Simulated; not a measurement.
# RhEr, PBE: a self-consistent calculation at fixed positions

Program: an electronic-structure code (development build), plane waves with its own PAW datasets. The cell matches entry 2310285 of the Crystallography Open Database, at 0.976 times its volume per atom.

## Input

Lengths are in Å, energies in eV and positions fractional. Keys for the starting density, mixing and convergence are left out.

```yaml
crystal:
  lattice:
    - [3.34500528, 0.0, 0.0]
    - [0.0, 3.34500528, 0.0]
    - [0.0, 0.0, 3.34500528]
  atoms:
    - { symbol: Rh, position: [0.5, 0.5, 0.5] }
    - { symbol: Er, position: [0.0, 0.0, 0.0] }
kpoints:
  mp_grid: { grid: [5, 5, 5], shift: [0.5, 0.5, 0.5] }
magnetization:
  spin_polarized: true
scf:
  occupations: { method: fermi_dirac }
hamiltonian:
  pseudopotentials: { kind: paw }
  xc: pbe
basis:
  ecutwfc: 420
```

## Result

- Free energy: -18491.4574 eV per cell, -9245.7287 eV per atom (its zero depends on the PAW datasets)
- Energy extrapolated to zero smearing: -18491.3882 eV per cell
- Valence electrons: 39
- k-points at the start of the run: 63 (the crystal's symmetry wasn't imposed)
- Spin: collinear
- Total spin moment of the cell: about 2.6 μB

Electrons near each atom are the smooth valence density's integral over a sphere (radii in Å: Rh 1.40, Er 1.40). The spheres may overlap, only waves up to 11 Å⁻¹ are summed, and the values aren't ionic charges. The spin moments are the program's own, from other spheres that don't overlap.

| Atom | Electrons | Spin moment, μB |
|---|---|---|
| Rh 1 | 16.29 | 0.01 |
| Er 2 | 20.15 | 2.62 |

Long-wave Fourier components of the smooth valence density, as its integral over the cell times exp(-iG·r), in electrons:

| h k l | d, Å | Re | Im |
|---|---|---|---|
| 0 0 1 | 3.345 | 3.79 | 0.00 |
| 0 1 0 | 3.345 | 3.79 | 0.00 |
| 1 0 0 | 3.345 | 3.79 | 0.00 |
| 0 1 1 | 2.365 | 20.5 | 0.00 |
| 0 1 -1 | 2.365 | 20.5 | 0.00 |
| 1 0 1 | 2.365 | 20.5 | 0.00 |
| 1 0 -1 | 2.365 | 20.5 | 0.00 |
| 1 1 0 | 2.365 | 20.5 | 0.00 |
| 1 -1 0 | 2.365 | 20.5 | 0.00 |
| 1 1 1 | 1.931 | 3.51 | 0.00 |
| 1 1 -1 | 1.931 | 3.51 | 0.00 |
| 1 -1 1 | 1.931 | 3.51 | 0.00 |
| 1 -1 -1 | 1.931 | 3.51 | 0.00 |
| 0 0 2 | 1.673 | 12.8 | 0.00 |

This state isn't known to be the ground state. An open f shell has many self-consistent states, and a run often ends in a higher one.
